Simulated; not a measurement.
# Li2CaF8Hf, a composed functional: a self-consistent calculation at fixed positions

Program: an electronic-structure code (development build), plane waves with its own PAW datasets. The cell is strained, with displaced atoms. It was generated, and needn't be a real material.

## Input

Lengths are in Å, energies in eV and positions fractional. Keys for the starting density, mixing and convergence are left out.

```yaml
crystal:
  lattice:
    - [-0.00359, 5.168405, -0.008562]
    - [5.173852, -0.00359, 0.007866]
    - [2.577024, 2.591231, -5.331655]
  atoms:
    - { symbol: Li, position: [0.483468, 0.496775, 0.978633] }
    - { symbol: Ca, position: [0.946899, 0.012989, 0.983773] }
    - { symbol: F, position: [0.527973, 0.715864, 0.21081] }
    - { symbol: F, position: [0.295322, 0.656025, 0.869981] }
    - { symbol: F, position: [0.237297, 0.092104, 0.207072] }
    - { symbol: F, position: [0.893784, 0.420296, 0.841325] }
    - { symbol: F, position: [0.01373, 0.606993, 0.341087] }
    - { symbol: F, position: [0.431807, 0.365441, 0.663746] }
    - { symbol: F, position: [0.562898, 0.017346, 0.362841] }
    - { symbol: F, position: [0.925675, 0.987637, 0.625037] }
    - { symbol: Hf, position: [0.234125, 0.734169, 0.533681] }
    - { symbol: Li, position: [0.738136, 0.252708, 0.522593] }
kpoints:
  mp_grid: { grid: [4, 4, 4], shift: [0.0, 0.5, 0.5] }
magnetization:
  spin_polarized: false
scf:
  occupations: { method: fermi_dirac }
  lower_state_search: "off"
hamiltonian:
  pseudopotentials: { kind: paw }
  xc: { exchange: slater, correlation: lyp }
basis:
  ecutwfc: 420
```

## Result

- Free energy: -23833.9924 eV per cell, -1986.1660 eV per atom (its zero depends on the PAW datasets)
- Energy extrapolated to zero smearing: -23833.9924 eV per cell
- Valence electrons: 98
- k-points at the start of the run: 32
- Spin: not polarised

Electrons near each atom are the smooth valence density's integral over a sphere (radii in Å: Li 1.40, Ca 1.40, F 0.96, Hf 1.40). The spheres may overlap, only waves up to 11 Å⁻¹ are summed, and the values aren't ionic charges.

| Atom | Electrons |
|---|---|
| Li 1 | 4.93 |
| Ca 2 | 8.63 |
| F 3 | 6.72 |
| F 4 | 6.74 |
| F 5 | 6.68 |
| F 6 | 6.75 |
| F 7 | 6.66 |
| F 8 | 6.70 |
| F 9 | 6.78 |
| F 10 | 6.70 |
| Hf 11 | 24.44 |
| Li 12 | 4.34 |

Long-wave Fourier components of the smooth valence density, as its integral over the cell times exp(-iG·r), in electrons:

| h k l | d, Å | Re | Im |
|---|---|---|---|
| 0 0 1 | 5.331 | -18.2 | 3.31 |
| 0 1 0 | 4.660 | 1.20 | 22.2 |
| 1 0 1 | 4.657 | 3.82 | 22.4 |
| 0 1 1 | 4.649 | 3.03 | -26.9 |
| 1 0 0 | 4.645 | 4.45 | -22.1 |
| 1 -1 0 | 3.659 | -16.8 | 5.23 |
| 1 1 1 | 3.654 | -19.1 | 6.84 |
| 1 -1 1 | 3.023 | 18.7 | 5.62 |
| 1 1 2 | 3.014 | 29.1 | -4.50 |
| 1 1 0 | 3.014 | 24.3 | 5.94 |
| 1 -1 -1 | 3.010 | 24.3 | 5.25 |
| 0 1 -1 | 2.934 | -5.01 | -3.41 |
| 1 0 2 | 2.933 | 0.12 | -4.28 |
| 0 1 2 | 2.925 | 3.67 | 3.86 |

This state isn't known to be the ground state.
